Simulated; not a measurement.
# Te6Mo6Pt, r2SCAN: a self-consistent calculation at fixed positions

Program: an electronic-structure code (development build), plane waves with its own PAW datasets. The cell is a known structure type with other elements put in, at an estimated volume. It was generated, and needn't be a real material.

## Input

Lengths are in Å, energies in eV and positions fractional. Keys for the starting density, mixing and convergence are left out.

```yaml
crystal:
  lattice:
    - [0.0, 4.624577, 0.0]
    - [8.800312, -2.312288, 0.0]
    - [4.428852, 0.0, -8.072726]
  atoms:
    - { symbol: Te, position: [0.88622, 0.77244, 0.64195] }
    - { symbol: Te, position: [0.11378, 0.22756, 0.35805] }
    - { symbol: Mo, position: [0.71559, 0.43118, 0.6898] }
    - { symbol: Mo, position: [0.28441, 0.56882, 0.3102] }
    - { symbol: Pt, position: [0.0, 0.0, 0.0] }
    - { symbol: Mo, position: [0.84841, 0.69682, 0.37681] }
    - { symbol: Mo, position: [0.15159, 0.30318, 0.62319] }
    - { symbol: Te, position: [0.81636, 0.63272, 0.09872] }
    - { symbol: Te, position: [0.18364, 0.36728, 0.90128] }
    - { symbol: Te, position: [0.53957, 0.07914, 0.74738] }
    - { symbol: Te, position: [0.46043, 0.92086, 0.25262] }
    - { symbol: Mo, position: [0.68426, 0.36852, 0.4315] }
    - { symbol: Mo, position: [0.31574, 0.63148, 0.5685] }
kpoints:
  mp_grid: { grid: [4, 3, 3], shift: [0.5, 0.0, 0.0] }
magnetization:
  spin_polarized: false
scf:
  occupations: { method: fermi_dirac, width: 0.0576 }
  lower_state_search: "off"
hamiltonian:
  pseudopotentials: { kind: paw }
  xc: r2scan
basis:
  ecutwfc: 500
```

## Result

- Free energy: -84313.6532 eV per cell, -6485.6656 eV per atom (its zero depends on the PAW datasets)
- Energy extrapolated to zero smearing: -84313.6329 eV per cell
- Valence electrons: 198
- k-points at the start of the run: 18
- Spin: not polarised

Electrons near each atom are the smooth valence density's integral over a sphere (radii in Å: Te 1.40, Mo 1.40, Pt 1.40). The spheres may overlap, only waves up to 11 Å⁻¹ are summed, and the values aren't ionic charges.

| Atom | Electrons |
|---|---|
| Te 1 | 14.19 |
| Te 2 | 14.19 |
| Mo 3 | 12.78 |
| Mo 4 | 12.78 |
| Pt 5 | 16.74 |
| Mo 6 | 12.78 |
| Mo 7 | 12.78 |
| Te 8 | 14.16 |
| Te 9 | 14.16 |
| Te 10 | 14.14 |
| Te 11 | 14.14 |
| Mo 12 | 12.80 |
| Mo 13 | 12.80 |

Long-wave Fourier components of the smooth valence density, as its integral over the cell times exp(-iG·r), in electrons:

| h k l | d, Å | Re | Im |
|---|---|---|---|
| 0 0 1 | 8.073 | -29.2 | 0.00 |
| 0 1 1 | 7.739 | 50.5 | 0.00 |
| 0 1 0 | 7.715 | -21.8 | 0.00 |
| 0 1 2 | 4.599 | 17.3 | 0.00 |
| 0 1 -1 | 4.584 | 4.67 | 0.00 |
| 1 0 0 | 4.430 | 18.1 | 0.00 |
| 1 -1 0 | 4.430 | 18.1 | 0.00 |
| 0 2 1 | 4.400 | 20.5 | 0.00 |
| 1 -1 -1 | 4.132 | 6.76 | 0.00 |
| 1 0 1 | 4.132 | 6.76 | 0.00 |
| 0 0 2 | 4.036 | -7.67 | 0.00 |
| 0 2 2 | 3.869 | -13.6 | 0.00 |
| 0 2 0 | 3.858 | -2.23 | 0.00 |
| 1 0 -1 | 3.675 | 14.6 | 0.00 |

This state isn't known to be the ground state.
